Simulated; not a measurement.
# Be2O2, r2SCAN: a self-consistent calculation at fixed positions

Program: an electronic-structure code (development build), plane waves with its own PAW datasets. The cell is strained, with displaced atoms. It was generated, and needn't be a real material.

## Input

Lengths are in Å, energies in eV and positions fractional. Keys for the starting density, mixing and convergence are left out.

```yaml
crystal:
  lattice:
    - [1.371236, 2.336107, -0.00439]
    - [-1.327148, 2.310653, -0.014031]
    - [0.015721, -0.017342, 4.367786]
  atoms:
    - { symbol: Be, position: [0.323672, 0.324445, 0.51182] }
    - { symbol: Be, position: [0.682732, 0.651755, 0.991219] }
    - { symbol: O, position: [0.336695, 0.336182, 0.872579] }
    - { symbol: O, position: [0.671369, 0.67542, 0.375716] }
kpoints:
  mp_grid: { grid: [8, 8, 4], shift: [0.5, 0.0, 0.0] }
magnetization:
  spin_polarized: false
scf:
  occupations: { method: fermi_dirac }
  lower_state_search: "off"
hamiltonian:
  pseudopotentials: { kind: paw }
  xc: r2scan
basis:
  ecutwfc: 500
```

## Result

- Free energy: -1330.4472 eV per cell, -332.6118 eV per atom (its zero depends on the PAW datasets)
- Energy extrapolated to zero smearing: -1330.4472 eV per cell
- Valence electrons: 16
- k-points at the start of the run: 128
- Spin: not polarised

Electrons near each atom are the smooth valence density's integral over a sphere (radii in Å: Be 1.31, O 0.95). The spheres may overlap, only waves up to 11 Å⁻¹ are summed, and the values aren't ionic charges.

| Atom | Electrons |
|---|---|
| Be 1 | 4.59 |
| Be 2 | 4.42 |
| O 3 | 6.01 |
| O 4 | 5.96 |

Long-wave Fourier components of the smooth valence density, as the integral over the cell of the density times exp(-iG·r), in electrons:

| h k l | d, Å | Re | Im |
|---|---|---|---|
| 0 0 1 | 4.368 | -0.10 | 0.18 |
| 1 0 0 | 2.353 | -3.98 | 0.08 |
| 1 1 0 | 2.323 | -4.15 | 0.25 |
| 0 1 0 | 2.314 | -3.84 | 0.10 |
| 0 0 2 | 2.184 | 0.26 | 6.99 |
| 1 0 1 | 2.073 | 3.97 | -3.91 |
| 1 0 -1 | 2.069 | -4.11 | -3.61 |
| 1 1 -1 | 2.058 | 4.21 | 3.47 |
| 0 1 -1 | 2.054 | -4.17 | -3.57 |
| 1 1 1 | 2.044 | -3.62 | 3.84 |
| 0 1 1 | 2.036 | 3.82 | -3.91 |
| 1 0 2 | 1.602 | -0.01 | -1.99 |
| 1 0 -2 | 1.599 | 0.07 | 2.15 |
| 1 1 -2 | 1.597 | 0.16 | 2.08 |

This state isn't known to be the ground state.
